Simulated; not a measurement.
# PaNa3F8, PBE: a self-consistent calculation at fixed positions

Program: an electronic-structure code (development build), plane waves with its own PAW datasets. The cell is strained, with displaced atoms. It was generated, and needn't be a real material.

## Input

Lengths are in Å, energies in eV and positions fractional. Keys for the starting density, mixing and convergence are left out.

```yaml
crystal:
  lattice:
    - [-0.001716, 5.530125, -9.2e-05]
    - [5.532984, -0.001716, 7.8e-05]
    - [2.765556, 2.764296, -5.511239]
  atoms:
    - { symbol: Pa, position: [0.99411, 0.012004, 0.982634] }
    - { symbol: Na, position: [0.243, 0.770288, 0.473631] }
    - { symbol: Na, position: [0.699665, 0.258136, 0.520341] }
    - { symbol: Na, position: [0.452729, 0.502542, 0.011154] }
    - { symbol: F, position: [0.371668, 0.389992, 0.75049] }
    - { symbol: F, position: [0.360816, 0.852966, 0.760892] }
    - { symbol: F, position: [0.847667, 0.848329, 0.749229] }
    - { symbol: F, position: [0.930849, 0.328839, 0.75984] }
    - { symbol: F, position: [0.629684, 0.110596, 0.215078] }
    - { symbol: F, position: [0.641155, 0.660208, 0.215796] }
    - { symbol: F, position: [0.113831, 0.668082, 0.196749] }
    - { symbol: F, position: [0.093291, 0.080258, 0.253343] }
kpoints:
  mp_grid: { grid: [4, 4, 3], shift: [0.5, 0.0, 0.0] }
magnetization:
  spin_polarized: false
scf:
  occupations: { method: fermi_dirac }
  lower_state_search: "off"
hamiltonian:
  pseudopotentials: { kind: paw }
  xc: pbe
basis:
  ecutwfc: 420
```

## Result

- Free energy: -24590.5024 eV per cell, -2049.2085 eV per atom (its zero depends on the PAW datasets)
- Energy extrapolated to zero smearing: -24590.5024 eV per cell
- Valence electrons: 96
- k-points at the start of the run: 24
- Spin: not polarised

Electrons near each atom are the smooth valence density's integral over a sphere (radii in Å: Pa 1.40, Na 1.40, F 0.96). The spheres may overlap, only waves up to 11 Å⁻¹ are summed, and the values aren't ionic charges.

| Atom | Electrons |
|---|---|
| Pa 1 | 9.86 |
| Na 2 | 8.36 |
| Na 3 | 8.29 |
| Na 4 | 8.41 |
| F 5 | 6.70 |
| F 6 | 6.70 |
| F 7 | 6.68 |
| F 8 | 6.81 |
| F 9 | 6.72 |
| F 10 | 6.71 |
| F 11 | 6.73 |
| F 12 | 6.71 |

Long-wave Fourier components of the smooth valence density, as its integral over the cell times exp(-iG·r), in electrons:

| h k l | d, Å | Re | Im |
|---|---|---|---|
| 0 0 1 | 5.511 | 6.87 | 0.79 |
| 0 1 0 | 4.945 | 4.81 | 4.11 |
| 0 1 1 | 4.945 | 4.16 | -1.56 |
| 1 0 1 | 4.943 | 3.78 | -0.82 |
| 1 0 0 | 4.943 | 1.40 | -2.08 |
| 1 -1 0 | 3.913 | 1.26 | 2.73 |
| 1 1 1 | 3.910 | -0.27 | -0.54 |
| 1 -1 1 | 3.190 | 16.9 | 7.16 |
| 1 -1 -1 | 3.190 | 27.0 | 5.18 |
| 1 1 2 | 3.189 | 29.6 | 4.54 |
| 1 1 0 | 3.189 | 26.2 | 3.62 |
| 0 1 -1 | 3.061 | -7.57 | 4.70 |
| 0 1 2 | 3.061 | -5.26 | 0.57 |
| 1 0 2 | 3.060 | -0.25 | 1.17 |

This state isn't known to be the ground state.
